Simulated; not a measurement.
# O8Sb2Cl2Sn4, r2SCAN: a self-consistent calculation at fixed positions

Program: an electronic-structure code (development build), plane waves with its own PAW datasets. The cell is a known structure type with other elements put in, at an estimated volume. It was generated, and needn't be a real material.

## Input

Lengths are in Å, energies in eV and positions fractional. Keys for the starting density, mixing and convergence are left out.

```yaml
crystal:
  lattice:
    - [-13.943867, 0.0, 0.0]
    - [0.0, 0.0, 4.888604]
    - [0.0, 4.472454, 2.444302]
  atoms:
    - { symbol: O, position: [0.838, 0.296, 0.6] }
    - { symbol: O, position: [0.162, 0.896, 0.4] }
    - { symbol: O, position: [0.662, 0.296, 0.6] }
    - { symbol: O, position: [0.338, 0.896, 0.4] }
    - { symbol: O, position: [0.75, 0.945, 0.074] }
    - { symbol: O, position: [0.25, 0.019, 0.926] }
    - { symbol: Sb, position: [0.75, 0.043, 0.73] }
    - { symbol: Sb, position: [0.25, 0.773, 0.27] }
    - { symbol: Cl, position: [0.0, 0.5, 0.0] }
    - { symbol: Cl, position: [0.5, 0.5, 0.0] }
    - { symbol: O, position: [0.75, 0.767, 0.652] }
    - { symbol: O, position: [0.25, 0.419, 0.348] }
    - { symbol: Sn, position: [0.8864, 0.8089, 0.3822] }
    - { symbol: Sn, position: [0.1136, 0.1911, 0.6178] }
    - { symbol: Sn, position: [0.6136, 0.8089, 0.3822] }
    - { symbol: Sn, position: [0.3864, 0.1911, 0.6178] }
kpoints:
  mp_grid: { grid: [2, 4, 4], shift: [0.0, 0.0, 0.5] }
magnetization:
  spin_polarized: false
scf:
  occupations: { method: methfessel_paxton, width: 0.0184 }
  lower_state_search: "off"
hamiltonian:
  pseudopotentials: { kind: paw }
  xc: r2scan
basis:
  ecutwfc: 500
```

## Result

- Free energy: -43849.4249 eV per cell, -2740.5891 eV per atom (its zero depends on the PAW datasets)
- Energy extrapolated to zero smearing: -43849.4249 eV per cell
- Valence electrons: 148
- k-points at the start of the run: 12
- Spin: not polarised

Electrons near each atom are the smooth valence density's integral over a sphere (radii in Å: O 0.95, Sb 1.40, Cl 1.28, Sn 1.40). The spheres may overlap, only waves up to 11 Å⁻¹ are summed, and the values aren't ionic charges.

| Atom | Electrons |
|---|---|
| O 1 | 5.99 |
| O 2 | 5.99 |
| O 3 | 5.99 |
| O 4 | 5.99 |
| O 5 | 6.11 |
| O 6 | 6.11 |
| Sb 7 | 17.63 |
| Sb 8 | 17.63 |
| Cl 9 | 6.16 |
| Cl 10 | 6.16 |
| O 11 | 6.11 |
| O 12 | 6.11 |
| Sn 13 | 11.93 |
| Sn 14 | 11.93 |
| Sn 15 | 11.93 |
| Sn 16 | 11.93 |

Long-wave Fourier components of the smooth valence density, as its integral over the cell times exp(-iG·r), in electrons:

| h k l | d, Å | Re | Im |
|---|---|---|---|
| 2 0 0 | 6.972 | -39.9 | 0.00 |
| 0 0 1 | 4.473 | -37.3 | 0.00 |
| 0 1 0 | 4.290 | 28.4 | 7.73 |
| 0 1 1 | 4.290 | 28.4 | 7.73 |
| 1 0 1 | 4.259 | -18.3 | 0.00 |
| 1 0 -1 | 4.259 | 18.3 | 0.00 |
| 1 1 0 | 4.100 | -6.78 | 3.81 |
| 1 1 1 | 4.100 | 6.78 | -3.81 |
| 1 -1 0 | 4.100 | 6.78 | 3.81 |
| 1 -1 -1 | 4.100 | -6.78 | -3.81 |
| 2 0 1 | 3.764 | 11.8 | 0.00 |
| 2 0 -1 | 3.764 | 11.8 | 0.00 |
| 2 1 0 | 3.654 | -26.2 | -9.27 |
| 2 1 1 | 3.654 | -26.2 | -9.27 |

This state isn't known to be the ground state.
